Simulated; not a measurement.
# Si4O8, LDA: a self-consistent calculation at fixed positions

Program: an electronic-structure code (development build), plane waves with its own PAW datasets. The cell matches entry 9006305 of the Crystallography Open Database, at 0.966 times its volume per atom.

## Input

Lengths are in Å, energies in eV and positions fractional. Keys for the starting density, mixing and convergence are left out.

```yaml
crystal:
  lattice:
    - [4.16763086, 0.0, 0.0]
    - [0.0, 3.97390709, 0.0]
    - [-3.73867109, 0.0, 6.56342063]
  atoms:
    - { symbol: Si, position: [0.0, 0.49891, 0.0] }
    - { symbol: Si, position: [0.0, 0.50109, 0.5] }
    - { symbol: Si, position: [0.30231, 0.10448, 0.37836] }
    - { symbol: Si, position: [0.30231, 0.89552, 0.87836] }
    - { symbol: O, position: [0.34155, 0.26088, 0.58341] }
    - { symbol: O, position: [0.34155, 0.73912, 0.08341] }
    - { symbol: O, position: [0.68329, 0.20774, 0.3831] }
    - { symbol: O, position: [0.68329, 0.79226, 0.8831] }
    - { symbol: O, position: [0.13105, 0.27048, 0.86496] }
    - { symbol: O, position: [0.13105, 0.72952, 0.36496] }
    - { symbol: O, position: [0.98917, 0.30762, 0.18536] }
    - { symbol: O, position: [0.98917, 0.69238, 0.68536] }
kpoints:
  mp_grid: { grid: [5, 5, 3], shift: [0.0, 0.0, 0.0] }
magnetization:
  spin_polarized: false
scf:
  occupations: { method: fermi_dirac }
  lower_state_search: "off"
hamiltonian:
  pseudopotentials: { kind: paw }
  xc: lda
basis:
  ecutwfc: 420
```

## Result

- Free energy: -6884.7608 eV per cell, -573.7301 eV per atom (its zero depends on the PAW datasets)
- Energy extrapolated to zero smearing: -6884.7608 eV per cell
- Valence electrons: 64
- k-points at the start of the run: 24
- Spin: not polarised

Electrons near each atom are the smooth valence density's integral over a sphere (radii in Å: Si 1.40, O 0.95). The spheres may overlap, only waves up to 11 Å⁻¹ are summed, and the values aren't ionic charges.

| Atom | Electrons |
|---|---|
| Si 1 | 7.47 |
| Si 2 | 7.47 |
| Si 3 | 7.50 |
| Si 4 | 7.50 |
| O 5 | 6.05 |
| O 6 | 6.05 |
| O 7 | 5.95 |
| O 8 | 5.95 |
| O 9 | 5.98 |
| O 10 | 5.98 |
| O 11 | 6.01 |
| O 12 | 6.01 |

Long-wave Fourier components of the smooth valence density, as its integral over the cell times exp(-iG·r), in electrons:

| h k l | d, Å | Re | Im |
|---|---|---|---|
| 0 1 0 | 3.974 | -3.63 | 0.00 |
| 1 0 0 | 3.621 | 9.20 | -8.72 |
| 1 0 -2 | 3.414 | -2.14 | -2.39 |
| 0 1 1 | 3.399 | -3.67 | 6.57 |
| 0 1 -1 | 3.399 | 3.67 | 6.57 |
| 0 0 2 | 3.282 | 0.48 | 5.79 |
| 1 1 -1 | 2.873 | 0.17 | -0.63 |
| 1 -1 -1 | 2.873 | -0.17 | 0.63 |
| 1 1 0 | 2.677 | -5.62 | 2.28 |
| 1 -1 0 | 2.677 | -5.62 | 2.28 |
| 1 1 -2 | 2.590 | 2.64 | 0.39 |
| 1 -1 -2 | 2.590 | 2.64 | 0.39 |
| 0 1 2 | 2.530 | 1.04 | 4.44 |
| 0 1 -2 | 2.530 | 1.04 | -4.44 |

This state isn't known to be the ground state.
